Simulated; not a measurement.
# Zr3, PBE: a self-consistent calculation at fixed positions

Program: an electronic-structure code (development build), plane waves with its own PAW datasets. The cell is a crystal's, with a point defect. It was generated, and needn't be a real material.

## Input

Lengths are in Å, energies in eV and positions fractional. Keys for the starting density, mixing and convergence are left out.

```yaml
crystal:
  lattice:
    - [4.664496, 0.008335, -0.002066]
    - [0.008335, 4.674977, -0.02426]
    - [-0.001804, -0.021178, 4.089576]
  atoms:
    - { symbol: Zr, position: [0.501378, 0.513671, 0.972622] }
    - { symbol: Zr, position: [0.963614, 0.497214, 0.480098] }
    - { symbol: Zr, position: [0.574422, 0.984775, 0.510784] }
kpoints:
  mp_grid: { grid: [4, 4, 5], shift: [0.0, 0.0, 0.5] }
magnetization:
  spin_polarized: false
scf:
  occupations: { method: fermi_dirac }
  lower_state_search: "off"
hamiltonian:
  pseudopotentials: { kind: paw }
  xc: pbe
basis:
  ecutwfc: 420
```

## Result

- Free energy: -12548.7568 eV per cell, -4182.9189 eV per atom (its zero depends on the PAW datasets)
- Energy extrapolated to zero smearing: -12548.6622 eV per cell
- Valence electrons: 36
- k-points at the start of the run: 42
- Spin: not polarised

Electrons near each atom are the smooth valence density's integral over a sphere (radii in Å: Zr 1.40). The spheres may overlap, only waves up to 11 Å⁻¹ are summed, and the values aren't ionic charges.

| Atom | Electrons |
|---|---|
| Zr 1 | 10.09 |
| Zr 2 | 10.04 |
| Zr 3 | 10.02 |

Long-wave Fourier components of the smooth valence density, as its integral over the cell times exp(-iG·r), in electrons:

| h k l | d, Å | Re | Im |
|---|---|---|---|
| 0 1 0 | 4.675 | -8.69 | 1.46 |
| 1 0 0 | 4.665 | -7.96 | 6.07 |
| 0 0 1 | 4.089 | -7.89 | 0.94 |
| 1 1 0 | 3.308 | -5.79 | 0.06 |
| 1 -1 0 | 3.296 | -5.20 | 2.52 |
| 0 1 -1 | 3.094 | -5.66 | -0.09 |
| 1 0 -1 | 3.076 | -6.23 | -1.91 |
| 1 0 1 | 3.074 | -6.28 | -6.16 |
| 0 1 1 | 3.062 | -5.88 | 0.14 |
| 1 1 -1 | 2.582 | 14.2 | -2.14 |
| 1 -1 1 | 2.575 | 13.2 | -0.07 |
| 1 1 1 | 2.562 | 13.7 | 0.09 |
| 1 -1 -1 | 2.558 | 13.8 | -2.32 |
| 0 2 0 | 2.337 | 12.4 | 0.17 |

This state isn't known to be the ground state.
